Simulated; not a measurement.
# CsS7P2Cr, a composed functional +U: a self-consistent calculation at fixed positions

Program: an electronic-structure code (development build), plane waves with its own PAW datasets. The cell is a crystal's, with a point defect. It was generated, and needn't be a real material.

## Input

Lengths are in Å, energies in eV and positions fractional. Keys for the starting density, mixing and convergence are left out.

```yaml
crystal:
  lattice:
    - [4.328592, 4.877301, -0.065611]
    - [4.138663, -4.706461, -0.002542]
    - [0.930248, 0.061907, -6.645661]
  atoms:
    - { symbol: Cs, position: [0.897405, 0.102371, 0.99739] }
    - { symbol: S, position: [0.495295, 0.492503, 0.499868] }
    - { symbol: P, position: [0.956499, 0.665154, 0.526604] }
    - { symbol: P, position: [0.313346, 0.07298, 0.45163] }
    - { symbol: S, position: [0.680872, 0.660479, 0.746912] }
    - { symbol: S, position: [0.326261, 0.334105, 0.252329] }
    - { symbol: S, position: [0.859253, 0.521783, 0.310519] }
    - { symbol: S, position: [0.480781, 0.160142, 0.65338] }
    - { symbol: S, position: [0.176738, 0.536973, 0.721263] }
    - { symbol: S, position: [0.44384, 0.832613, 0.301445] }
    - { symbol: Cr, position: [0.002043, 0.970753, 0.489973] }
kpoints:
  mp_grid: { grid: [3, 3, 3], shift: [0.0, 0.0, 0.0] }
magnetization:
  spin_polarized: false
scf:
  occupations: { method: fermi_dirac }
  lower_state_search: "off"
hamiltonian:
  pseudopotentials: { kind: paw }
  xc: { exchange: r2scan, correlation: pbe }
  hubbard: { projectors: atomic, sites: [{ species: Cr, l: d, u_eff: 1.18 }] }
total_charge: -1
basis:
  ecutwfc: 500
```

## Result

- Free energy: -16915.5319 eV per cell, -1537.7756 eV per atom (its zero depends on the PAW datasets)
- Energy extrapolated to zero smearing: -16915.4606 eV per cell
- Valence electrons: 76
- k-points at the start of the run: 14
- Spin: not polarised

Electrons near each atom are the smooth valence density's integral over a sphere (radii in Å: Cs 1.40, S 1.32, P 1.39, Cr 1.40). The spheres may overlap, only waves up to 11 Å⁻¹ are summed, and the values aren't ionic charges.

| Atom | Electrons |
|---|---|
| Cs 1 | 6.72 |
| S 2 | 5.35 |
| P 3 | 6.09 |
| P 4 | 6.09 |
| S 5 | 5.38 |
| S 6 | 5.56 |
| S 7 | 5.64 |
| S 8 | 5.73 |
| S 9 | 5.33 |
| S 10 | 5.46 |
| Cr 11 | 14.17 |

Eigenvalues of the Hubbard occupation matrices (for one spin):

- Cr 11 3d: 0.13 0.55 0.74 0.82 0.89

Long-wave Fourier components of the smooth valence density, as its integral over the cell times exp(-iG·r), in electrons:

| h k l | d, Å | Re | Im |
|---|---|---|---|
| 0 0 1 | 6.638 | -26.1 | -1.61 |
| 1 0 0 | 6.424 | 6.73 | -1.82 |
| 0 1 0 | 6.188 | 4.55 | 1.81 |
| 1 0 1 | 4.923 | -5.58 | 6.20 |
| 1 -1 0 | 4.789 | 14.9 | -5.41 |
| 0 1 1 | 4.770 | -5.76 | -8.58 |
| 1 0 -1 | 4.361 | -0.37 | 5.36 |
| 0 1 -1 | 4.317 | -2.32 | -3.73 |
| 1 1 0 | 4.186 | 4.11 | 2.57 |
| 1 -1 1 | 3.907 | -10.3 | 13.7 |
| 1 -1 -1 | 3.860 | -8.97 | 13.3 |
| 1 1 1 | 3.800 | -9.42 | -2.38 |
| 1 1 -1 | 3.328 | 0.96 | -2.14 |
| 0 0 2 | 3.319 | 5.51 | 1.96 |

This state isn't known to be the ground state.
